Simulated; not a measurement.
# SnCs2Br6, HSE06: a self-consistent calculation at fixed positions

Program: an electronic-structure code (development build), plane waves with its own PAW datasets. The cell is a known structure type with other elements put in, at an estimated volume. It was generated, and needn't be a real material.

## Input

Lengths are in Å, energies in eV and positions fractional. Keys for the starting density, mixing and convergence are left out.

```yaml
crystal:
  lattice:
    - [0.0, 5.410227, 5.410227]
    - [5.410227, 0.0, 5.410227]
    - [5.410227, 5.410227, 0.0]
  atoms:
    - { symbol: Sn, position: [0.0, 0.0, 0.0] }
    - { symbol: Cs, position: [0.25, 0.25, 0.25] }
    - { symbol: Cs, position: [0.75, 0.75, 0.75] }
    - { symbol: Br, position: [0.765, 0.235, 0.235] }
    - { symbol: Br, position: [0.235, 0.765, 0.235] }
    - { symbol: Br, position: [0.235, 0.765, 0.765] }
    - { symbol: Br, position: [0.765, 0.235, 0.765] }
    - { symbol: Br, position: [0.235, 0.235, 0.765] }
    - { symbol: Br, position: [0.765, 0.765, 0.235] }
kpoints:
  mp_grid: { grid: [2, 2, 2], shift: [0, 0, 0] }
magnetization:
  spin_polarized: false
scf:
  occupations: { method: fermi_dirac, width: 0.0243 }
hamiltonian:
  pseudopotentials: { kind: paw }
  xc: hse06
basis:
  ecutwfc: 420
```

## Result

The hybrid ran on the mesh above. Its free energy and density were then corrected to a 3×3×3 mesh, by adding the change that a PBE run showed between the two meshes.

- Free energy: -34101.6646 eV per cell, -3789.0738 eV per atom (its zero depends on the PAW datasets)
- Valence electrons: 74
- k-points at the start of the run: 3
- Spin: not polarised

Electrons near each atom are the smooth valence density's integral over a sphere (radii in Å: Sn 1.40, Cs 1.40, Br 1.40). The spheres may overlap, only waves up to 11 Å⁻¹ are summed, and the values aren't ionic charges.

| Atom | Electrons |
|---|---|
| Sn 1 | 12.31 |
| Cs 2 | 6.68 |
| Cs 3 | 6.68 |
| Br 4 | 6.14 |
| Br 5 | 6.14 |
| Br 6 | 6.14 |
| Br 7 | 6.14 |
| Br 8 | 6.14 |
| Br 9 | 6.14 |

Long-wave Fourier components of the smooth valence density, as its integral over the cell times exp(-iG·r), in electrons:

| h k l | d, Å | Re | Im |
|---|---|---|---|
| 0 0 1 | 6.247 | 15.1 | 0.00 |
| 0 1 0 | 6.247 | 15.1 | 0.00 |
| 1 0 0 | 6.247 | 15.1 | 0.00 |
| 1 1 1 | 6.247 | 15.1 | 0.00 |
| 0 1 1 | 5.410 | 9.97 | 0.00 |
| 1 0 1 | 5.410 | 9.97 | 0.00 |
| 1 1 0 | 5.410 | 9.97 | 0.00 |
| 0 1 -1 | 3.826 | 10.4 | 0.00 |
| 1 0 -1 | 3.826 | 10.4 | 0.00 |
| 1 1 2 | 3.826 | 10.4 | 0.00 |
| 1 2 1 | 3.826 | 10.4 | 0.00 |
| 1 -1 0 | 3.826 | 10.4 | 0.00 |
| 2 1 1 | 3.826 | 10.4 | 0.00 |
| 0 1 2 | 3.263 | 7.96 | 0.00 |

This state isn't known to be the ground state.
